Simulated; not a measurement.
# Se4Cu2O10, PBE: a self-consistent calculation at fixed positions

Program: an electronic-structure code (development build), plane waves with its own PAW datasets. The cell is a slab in vacuum. It was generated, and needn't be a real material.

## Input

Lengths are in Å, energies in eV and positions fractional. Keys for the starting density, mixing and convergence are left out.

```yaml
crystal:
  lattice:
    - [7.844183, 0.0, 0.0]
    - [2.236521, -6.129237, 0.0]
    - [0.0, 0.0, 21.06642321]
  atoms:
    - { symbol: Se, position: [0.250693, 0.042714, 0.55271642] }
    - { symbol: Se, position: [0.376935, 0.560645, 0.49446231] }
    - { symbol: Se, position: [0.860635, 0.61163, 0.46621676] }
    - { symbol: Se, position: [0.729323, 0.085971, 0.52853244] }
    - { symbol: Cu, position: [0.505175, 0.980304, 0.40348568], spin: 1.0 }
    - { symbol: Cu, position: [0.005238, 0.991129, 0.4070089], spin: 1.0 }
    - { symbol: O, position: [0.283383, 0.877636, 0.4816406] }
    - { symbol: O, position: [0.808375, 0.806774, 0.53610057] }
    - { symbol: O, position: [0.430237, 0.948087, 0.59511393] }
    - { symbol: O, position: [0.219024, 0.538035, 0.54242112] }
    - { symbol: O, position: [0.663648, 0.70196, 0.42516755] }
    - { symbol: O, position: [0.873957, 0.136689, 0.47968379] }
    - { symbol: O, position: [0.098255, 0.962051, 0.59651433] }
    - { symbol: O, position: [0.545131, 0.524832, 0.54157574] }
    - { symbol: O, position: [0.994479, 0.695305, 0.42819133] }
    - { symbol: O, position: [0.549766, 0.111189, 0.4786974] }
kpoints:
  mp_grid: { grid: [3, 3, 1], shift: [0.5, 0.0, 0.0] }
magnetization:
  spin_polarized: true
scf:
  occupations: { method: fermi_dirac }
hamiltonian:
  pseudopotentials: { kind: paw }
  xc: pbe
efield:
  axis: 3
  dipole_correction: true
basis:
  ecutwfc: 420
```

## Result

- Free energy: -40779.9988 eV per cell, -2548.7499 eV per atom (its zero depends on the PAW datasets)
- Energy extrapolated to zero smearing: -40779.8797 eV per cell
- Valence electrons: 162
- k-points at the start of the run: 5
- Spin: collinear
- Total spin moment of the cell: about 1.5 μB

Electrons near each atom are the smooth valence density's integral over a sphere (radii in Å: Se 1.40, Cu 1.40, O 0.95). The spheres may overlap, only waves up to 11 Å⁻¹ are summed, and the values aren't ionic charges. The spin moments are the program's own, from other spheres that don't overlap.

| Atom | Electrons | Spin moment, μB |
|---|---|---|
| Se 1 | 16.71 | 0.02 |
| Se 2 | 16.79 | 0.01 |
| Se 3 | 16.84 | 0.00 |
| Se 4 | 16.76 | 0.00 |
| Cu 5 | 18.57 | 0.17 |
| Cu 6 | 18.36 | 0.06 |
| O 7 | 5.68 | 0.08 |
| O 8 | 5.76 | 0.02 |
| O 9 | 5.72 | 0.13 |
| O 10 | 5.69 | 0.11 |
| O 11 | 5.77 | 0.04 |
| O 12 | 5.82 | 0.02 |
| O 13 | 5.53 | 0.34 |
| O 14 | 5.77 | 0.04 |
| O 15 | 5.92 | 0.01 |
| O 16 | 5.76 | 0.06 |

Long-wave Fourier components of the smooth valence density, as its integral over the cell times exp(-iG·r), in electrons:

| h k l | d, Å | Re | Im |
|---|---|---|---|
| 0 0 1 | 21.066 | -149 | -13.2 |
| 0 0 2 | 10.533 | 113 | 20.9 |
| 1 0 0 | 7.369 | -5.85 | 1.90 |
| 0 0 3 | 7.022 | -66.7 | -20.2 |
| 1 0 1 | 6.956 | 15.6 | -5.97 |
| 1 0 -1 | 6.956 | -4.01 | 0.76 |
| 0 1 0 | 6.129 | 46.6 | 24.0 |
| 1 0 2 | 6.038 | -22.7 | 10.9 |
| 1 0 -2 | 6.038 | 11.1 | -2.10 |
| 0 1 1 | 5.885 | -31.5 | -27.9 |
| 0 1 -1 | 5.885 | -45.4 | -15.1 |
| 1 1 0 | 5.787 | 3.18 | 2.78 |
| 1 1 1 | 5.581 | -0.84 | 1.23 |
| 1 1 -1 | 5.581 | -7.24 | -9.76 |

This state isn't known to be the ground state.
